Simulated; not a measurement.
# Cu2O6C2H4Br, a composed functional: a self-consistent calculation at fixed positions

Program: an electronic-structure code (development build), plane waves with its own PAW datasets. The cell is a crystal's, with a point defect. It was generated, and needn't be a real material.

## Input

Lengths are in Å, energies in eV and positions fractional. Keys for the starting density, mixing and convergence are left out.

```yaml
crystal:
  lattice:
    - [3.54216, -0.035268, 0.022381]
    - [-0.064298, 6.309518, -0.085965]
    - [-1.563257, -0.08662, 7.762261]
  atoms:
    - { symbol: Cu, position: [0.495136, 0.502275, 0.494269] }
    - { symbol: Cu, position: [0.514472, 0.997655, 0.497212] }
    - { symbol: O, position: [0.080436, 0.754176, 0.443207] }
    - { symbol: O, position: [0.900383, 0.256097, 0.557138] }
    - { symbol: O, position: [0.39251, 0.447156, 0.226841] }
    - { symbol: O, position: [0.573553, 0.929415, 0.770802] }
    - { symbol: O, position: [0.595023, 0.559179, 0.769971] }
    - { symbol: O, position: [0.426626, 0.063928, 0.234551] }
    - { symbol: C, position: [0.405288, 0.255322, 0.150413] }
    - { symbol: C, position: [0.574283, 0.748546, 0.844203] }
    - { symbol: H, position: [0.412525, 0.245008, 0.004313] }
    - { symbol: H, position: [0.588633, 0.757784, 0.991839] }
    - { symbol: H, position: [0.05534, 0.747664, 0.312309] }
    - { symbol: H, position: [0.939185, 0.256968, 0.684128] }
    - { symbol: Br, position: [0.855955, 0.536265, 0.087579] }
kpoints:
  mp_grid: { grid: [5, 3, 3], shift: [0.5, 0.5, 0.5] }
magnetization:
  spin_polarized: false
scf:
  occupations: { method: fermi_dirac, width: 0.1132 }
  lower_state_search: "off"
hamiltonian:
  pseudopotentials: { kind: paw }
  xc: { exchange: { b88: 0.77, rpw86: 0.23 }, correlation: pbe }
total_charge: -2
basis:
  ecutwfc: 420
```

## Result

- Free energy: -20043.5470 eV per cell, -1336.2365 eV per atom (its zero depends on the PAW datasets)
- Energy extrapolated to zero smearing: -20043.4496 eV per cell
- Valence electrons: 95
- k-points at the start of the run: 23
- Spin: not polarised

Electrons near each atom are the smooth valence density's integral over a sphere (radii in Å: Cu 1.40, O 0.95, C 1.06, H 0.66, Br 1.40). The spheres may overlap, only waves up to 11 Å⁻¹ are summed, and the values aren't ionic charges.

| Atom | Electrons |
|---|---|
| Cu 1 | 18.44 |
| Cu 2 | 18.48 |
| O 3 | 5.77 |
| O 4 | 5.80 |
| O 5 | 5.92 |
| O 6 | 5.91 |
| O 7 | 5.88 |
| O 8 | 5.78 |
| C 9 | 4.81 |
| C 10 | 5.19 |
| H 11 | 0.81 |
| H 12 | 0.85 |
| H 13 | 0.95 |
| H 14 | 1.02 |
| Br 15 | 6.54 |

Long-wave Fourier components of the smooth valence density, as its integral over the cell times exp(-iG·r), in electrons:

| h k l | d, Å | Re | Im |
|---|---|---|---|
| 0 0 1 | 7.770 | -33.8 | -4.10 |
| 0 1 0 | 6.307 | -6.11 | 2.32 |
| 0 1 -1 | 4.962 | 2.94 | -2.14 |
| 0 1 1 | 4.834 | -11.7 | 3.20 |
| 0 0 2 | 3.885 | 21.0 | -1.96 |
| 1 0 0 | 3.476 | -41.0 | 3.77 |
| 1 0 -1 | 3.427 | 31.4 | 1.72 |
| 0 1 -2 | 3.348 | 11.4 | -2.81 |
| 0 1 2 | 3.269 | -14.0 | 3.33 |
| 0 2 0 | 3.154 | 29.7 | -0.71 |
| 1 -1 0 | 3.077 | -0.76 | -0.27 |
| 1 -1 -1 | 3.028 | 18.3 | -4.04 |
| 1 1 0 | 3.013 | -4.00 | -0.55 |
| 1 1 -1 | 2.995 | -21.4 | -4.23 |

This state isn't known to be the ground state.
